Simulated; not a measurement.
# La2NiO4, r2SCAN: a self-consistent calculation at fixed positions

Program: an electronic-structure code (development build), plane waves with its own PAW datasets. The cell matches entry 2002192 of the Crystallography Open Database, at 0.975 times its volume per atom.

## Input

Lengths are in Å, energies in eV and positions fractional. Keys for the starting density, mixing and convergence are left out.

```yaml
crystal:
  lattice:
    - [-1.91806163, 1.91806163, 6.26927043]
    - [1.91806163, -1.91806163, 6.26927043]
    - [1.91806163, 1.91806163, -6.26927043]
  atoms:
    - { symbol: La, position: [0.3614, 0.3614, 0.0] }
    - { symbol: La, position: [0.6386, 0.6386, 0.0] }
    - { symbol: Ni, position: [0.0, 0.0, 0.0] }
    - { symbol: O, position: [0.5, 0.0, 0.5] }
    - { symbol: O, position: [0.0, 0.5, 0.5] }
    - { symbol: O, position: [0.177, 0.177, 0.0] }
    - { symbol: O, position: [0.823, 0.823, 0.0] }
kpoints:
  mp_grid: { grid: [5, 5, 7], shift: [0.5, 0.5, 0.0] }
magnetization:
  spin_polarized: true
scf:
  occupations: { method: fermi_dirac, width: 0.0465 }
hamiltonian:
  pseudopotentials: { kind: paw }
  xc: r2scan
basis:
  ecutwfc: 500
```

## Result

- Free energy: -20659.0849 eV per cell, -2951.2978 eV per atom (its zero depends on the PAW datasets)
- Energy extrapolated to zero smearing: -20659.0835 eV per cell
- Valence electrons: 64
- k-points at the start of the run: 54
- Spin: collinear
- Total spin moment of the cell: about 2.0 μB

Electrons near each atom are the smooth valence density's integral over a sphere (radii in Å: La 1.40, Ni 1.38, O 0.95). The spheres may overlap, only waves up to 11 Å⁻¹ are summed, and the values aren't ionic charges. The spin moments are the program's own, from other spheres that don't overlap.

| Atom | Electrons | Spin moment, μB |
|---|---|---|
| La 1 | 8.23 | 0.00 |
| La 2 | 8.23 | 0.00 |
| Ni 3 | 18.31 | 1.57 |
| O 4 | 5.80 | 0.09 |
| O 5 | 5.80 | 0.09 |
| O 6 | 5.68 | 0.07 |
| O 7 | 5.68 | 0.07 |

Long-wave Fourier components of the smooth valence density, as its integral over the cell times exp(-iG·r), in electrons:

| h k l | d, Å | Re | Im |
|---|---|---|---|
| 1 1 -1 | 6.269 | 18.3 | 0.00 |
| 1 0 -1 | 3.668 | 12.2 | 0.00 |
| 0 1 0 | 3.668 | 12.2 | 0.00 |
| 0 1 -1 | 3.668 | 12.2 | 0.00 |
| 1 0 0 | 3.668 | 12.2 | 0.00 |
| 2 2 -2 | 3.135 | 12.6 | 0.00 |
| 1 2 -2 | 2.826 | 10.7 | 0.00 |
| 1 2 -1 | 2.826 | 10.7 | 0.00 |
| 2 1 -2 | 2.826 | 10.7 | 0.00 |
| 2 1 -1 | 2.826 | 10.7 | 0.00 |
| 0 0 1 | 2.712 | 19.6 | 0.00 |
| 1 -1 0 | 2.712 | 19.6 | 0.00 |
| 0 2 -1 | 2.490 | -1.49 | 0.00 |
| 1 1 -2 | 2.490 | -1.49 | 0.00 |

This state isn't known to be the ground state.
